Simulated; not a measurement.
# SeF11Ca2Pd, r2SCAN: a self-consistent calculation at fixed positions

Program: an electronic-structure code (development build), plane waves with its own PAW datasets. The cell is a known structure type with other elements put in, at an estimated volume. It was generated, and needn't be a real material.

## Input

Lengths are in Å, energies in eV and positions fractional. Keys for the starting density, mixing and convergence are left out.

```yaml
crystal:
  lattice:
    - [5.986727, -2.060214, 5.153932]
    - [-0.832628, 5.939517, 0.0]
    - [-2.269618, -2.060214, 5.153932]
  atoms:
    - { symbol: Se, position: [0.0, 0.0, 0.0] }
    - { symbol: F, position: [0.3479, 0.7396, 0.2608] }
    - { symbol: F, position: [0.6521, 0.2604, 0.7392] }
    - { symbol: F, position: [0.5, 0.5, 0.5] }
    - { symbol: F, position: [0.6985, 0.2033, 0.2204] }
    - { symbol: F, position: [0.3015, 0.7967, 0.7796] }
    - { symbol: Ca, position: [0.2313, 0.4993, 0.5007] }
    - { symbol: Ca, position: [0.7687, 0.5007, 0.4993] }
    - { symbol: Pd, position: [0.5, 0.0, 0.0] }
    - { symbol: F, position: [0.9998, 0.3344, 0.3351] }
    - { symbol: F, position: [0.0002, 0.6656, 0.6649] }
    - { symbol: F, position: [0.3011, 0.2207, 0.2026] }
    - { symbol: F, position: [0.6989, 0.7793, 0.7974] }
    - { symbol: F, position: [0.1098, 0.2662, 0.7336] }
    - { symbol: F, position: [0.8902, 0.7338, 0.2664] }
kpoints:
  mp_grid: { grid: [3, 3, 3], shift: [0.0, 0.0, 0.0] }
magnetization:
  spin_polarized: false
scf:
  occupations: { method: fermi_dirac }
  lower_state_search: "off"
hamiltonian:
  pseudopotentials: { kind: paw }
  xc: r2scan
basis:
  ecutwfc: 500
```

## Result

- Free energy: -25012.4181 eV per cell, -1667.4945 eV per atom (its zero depends on the PAW datasets)
- Energy extrapolated to zero smearing: -25012.2813 eV per cell
- Valence electrons: 131
- k-points at the start of the run: 14
- Spin: not polarised

Electrons near each atom are the smooth valence density's integral over a sphere (radii in Å: Se 1.40, F 0.96, Ca 1.40, Pd 1.40). The spheres may overlap, only waves up to 11 Å⁻¹ are summed, and the values aren't ionic charges.

| Atom | Electrons |
|---|---|
| Se 1 | 13.96 |
| F 2 | 6.63 |
| F 3 | 6.63 |
| F 4 | 6.66 |
| F 5 | 6.61 |
| F 6 | 6.61 |
| Ca 7 | 9.01 |
| Ca 8 | 9.01 |
| Pd 9 | 16.47 |
| F 10 | 6.65 |
| F 11 | 6.65 |
| F 12 | 6.61 |
| F 13 | 6.61 |
| F 14 | 6.63 |
| F 15 | 6.63 |

Long-wave Fourier components of the smooth valence density, as its integral over the cell times exp(-iG·r), in electrons:

| h k l | d, Å | Re | Im |
|---|---|---|---|
| 1 0 0 | 7.338 | 0.90 | 0.00 |
| 0 1 0 | 5.515 | 3.49 | 0.00 |
| 0 0 1 | 5.514 | 3.47 | 0.00 |
| 1 -1 0 | 5.154 | -7.92 | 0.00 |
| 1 0 1 | 5.154 | -7.97 | 0.00 |
| 1 -1 1 | 4.745 | -1.57 | 0.00 |
| 0 1 -1 | 4.325 | 59.6 | 0.00 |
| 1 1 0 | 3.914 | -3.29 | 0.00 |
| 1 0 -1 | 3.914 | -3.37 | 0.00 |
| 2 -1 1 | 3.714 | 7.11 | 0.00 |
| 2 0 0 | 3.669 | 8.98 | 0.00 |
| 0 1 1 | 3.579 | 40.0 | 0.00 |
| 2 -1 0 | 3.546 | 42.5 | 0.00 |
| 2 0 1 | 3.546 | 42.4 | 0.00 |

This state isn't known to be the ground state.
